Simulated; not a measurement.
# SnY3Au2, PBE: a self-consistent calculation at fixed positions

Program: an electronic-structure code (development build), plane waves with its own PAW datasets. The system is an isolated atom, molecule or cluster in a periodic box.

## Input

Lengths are in Å, energies in eV and positions fractional. Keys for the starting density, mixing and convergence are left out.

```yaml
crystal:
  lattice:
    - [13.613438, 0.0, 0.0]
    - [0.0, 13.613438, 0.0]
    - [0.0, 0.0, 13.613438]
  atoms:
    - { symbol: Sn, position: [0.5, 0.5, 0.5] }
    - { symbol: "Y", position: [0.33681306, 0.594197165, 0.384416253] }
    - { symbol: "Y", position: [0.33681306, 0.594197165, 0.6439334] }
    - { symbol: Au, position: [0.336829377, 0.405774573, 0.550611034] }
    - { symbol: Au, position: [0.5, 0.5, 0.291093886] }
    - { symbol: "Y", position: [0.499983683, 0.311577408, 0.6439334] }
kpoints:
  mp_grid: { grid: [1, 1, 1], shift: [0.0, 0.0, 0.0] }
magnetization:
  spin_polarized: false
scf:
  occupations: { method: gaussian, width: 0.0134 }
  lower_state_search: "off"
hamiltonian:
  pseudopotentials: { kind: paw }
  xc: pbe
total_charge: 1
basis:
  ecutwfc: 420
```

## Result

- Free energy: -43857.9990 eV per cell, -7309.6665 eV per atom (its zero depends on the PAW datasets)
- Energy extrapolated to zero smearing: -43857.9954 eV per cell
- Valence electrons: 84
- k-points at the start of the run: 1
- Spin: not polarised

Electrons near each atom are the smooth valence density's integral over a sphere (radii in Å: Sn 1.40, Y 1.40, Au 1.40). The spheres may overlap, only waves up to 11 Å⁻¹ are summed, and the values aren't ionic charges.

| Atom | Electrons |
|---|---|
| Sn 1 | 12.24 |
| Y 2 | 8.76 |
| Y 3 | 8.74 |
| Au 4 | 17.82 |
| Au 5 | 17.72 |
| Y 6 | 8.68 |

Long-wave Fourier components of the smooth valence density, as its integral over the cell times exp(-iG·r), in electrons:

| h k l | d, Å | Re | Im |
|---|---|---|---|
| 0 0 1 | 13.613 | -56.4 | -2.91 |
| 0 1 0 | 13.613 | -68.4 | -8.54 |
| 1 0 0 | 13.613 | -62.6 | -33.3 |
| 0 1 1 | 9.626 | 55.2 | 16.4 |
| 0 1 -1 | 9.626 | 36.1 | -1.08 |
| 1 0 1 | 9.626 | 45.7 | 32.7 |
| 1 0 -1 | 9.626 | 33.9 | 19.9 |
| 1 1 0 | 9.626 | 51.7 | 35.3 |
| 1 -1 0 | 9.626 | 51.0 | 18.2 |
| 1 1 1 | 7.860 | -43.2 | -41.1 |
| 1 1 -1 | 7.860 | -17.7 | -14.0 |
| 1 -1 1 | 7.860 | -31.1 | -23.8 |
| 1 -1 -1 | 7.860 | -37.5 | -5.47 |
| 0 0 2 | 6.807 | 8.78 | -10.4 |

This state isn't known to be the ground state.
